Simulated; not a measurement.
# Ni4C2, a composed functional: a self-consistent calculation at fixed positions

Program: an electronic-structure code (development build), plane waves with its own PAW datasets. The cell is a known structure type with other elements put in, at an estimated volume. It was generated, and needn't be a real material.

## Input

Lengths are in Å, energies in eV and positions fractional. Keys for the starting density, mixing and convergence are left out.

```yaml
crystal:
  lattice:
    - [4.693979, 0.0, 0.0]
    - [0.0, 4.245655, 0.0]
    - [0.0, 0.0, 2.818176]
  atoms:
    - { symbol: Ni, position: [0.65875, 0.25295, 0.0] }
    - { symbol: Ni, position: [0.34125, 0.74705, 0.0] }
    - { symbol: Ni, position: [0.15875, 0.24705, 0.5] }
    - { symbol: Ni, position: [0.84125, 0.75295, 0.5] }
    - { symbol: C, position: [0.0, 0.0, 0.0] }
    - { symbol: C, position: [0.5, 0.5, 0.5] }
kpoints:
  mp_grid: { grid: [2, 3, 4], shift: [0, 0, 0] }
magnetization:
  spin_polarized: false
scf:
  occupations: { method: fermi_dirac }
hamiltonian:
  pseudopotentials: { kind: paw }
  xc:
    exchange: pbe
    correlation: pbe
    exx: { coeff: 0.155, omega: 0.156 }
basis:
  ecutwfc: 420
```

## Result

The hybrid ran on the mesh above. Its free energy and density were then corrected to a 4×4×6 mesh, by adding the change that a PBE run showed between the two meshes.

- Free energy: -23854.1145 eV per cell, -3975.6858 eV per atom (its zero depends on the PAW datasets)
- Valence electrons: 80
- k-points at the start of the run: 12
- Spin: not polarised

Electrons near each atom are the smooth valence density's integral over a sphere (radii in Å: Ni 1.38, C 1.06). The spheres may overlap, only waves up to 11 Å⁻¹ are summed, and the values aren't ionic charges.

| Atom | Electrons |
|---|---|
| Ni 1 | 18.43 |
| Ni 2 | 18.43 |
| Ni 3 | 18.43 |
| Ni 4 | 18.43 |
| C 5 | 4.06 |
| C 6 | 4.06 |

Long-wave Fourier components of the smooth valence density, as its integral over the cell times exp(-iG·r), in electrons:

| h k l | d, Å | Re | Im |
|---|---|---|---|
| 1 1 0 | 3.149 | 5.34 | 0.00 |
| 1 -1 0 | 3.149 | 5.34 | 0.00 |
| 1 0 1 | 2.416 | -22.7 | 0.00 |
| 1 0 -1 | 2.416 | -22.7 | 0.00 |
| 0 1 1 | 2.348 | 2.36 | 0.00 |
| 0 1 -1 | 2.348 | 2.36 | 0.00 |
| 2 0 0 | 2.347 | -16.2 | 0.00 |
| 0 2 0 | 2.123 | -41.2 | 0.00 |
| 1 1 1 | 2.100 | 36.6 | 0.00 |
| 1 1 -1 | 2.100 | 36.6 | 0.00 |
| 1 -1 1 | 2.100 | -36.6 | 0.00 |
| 1 -1 -1 | 2.100 | -36.6 | 0.00 |
| 2 1 0 | 2.054 | -39.0 | 0.00 |
| 2 -1 0 | 2.054 | 39.0 | 0.00 |

This state isn't known to be the ground state.
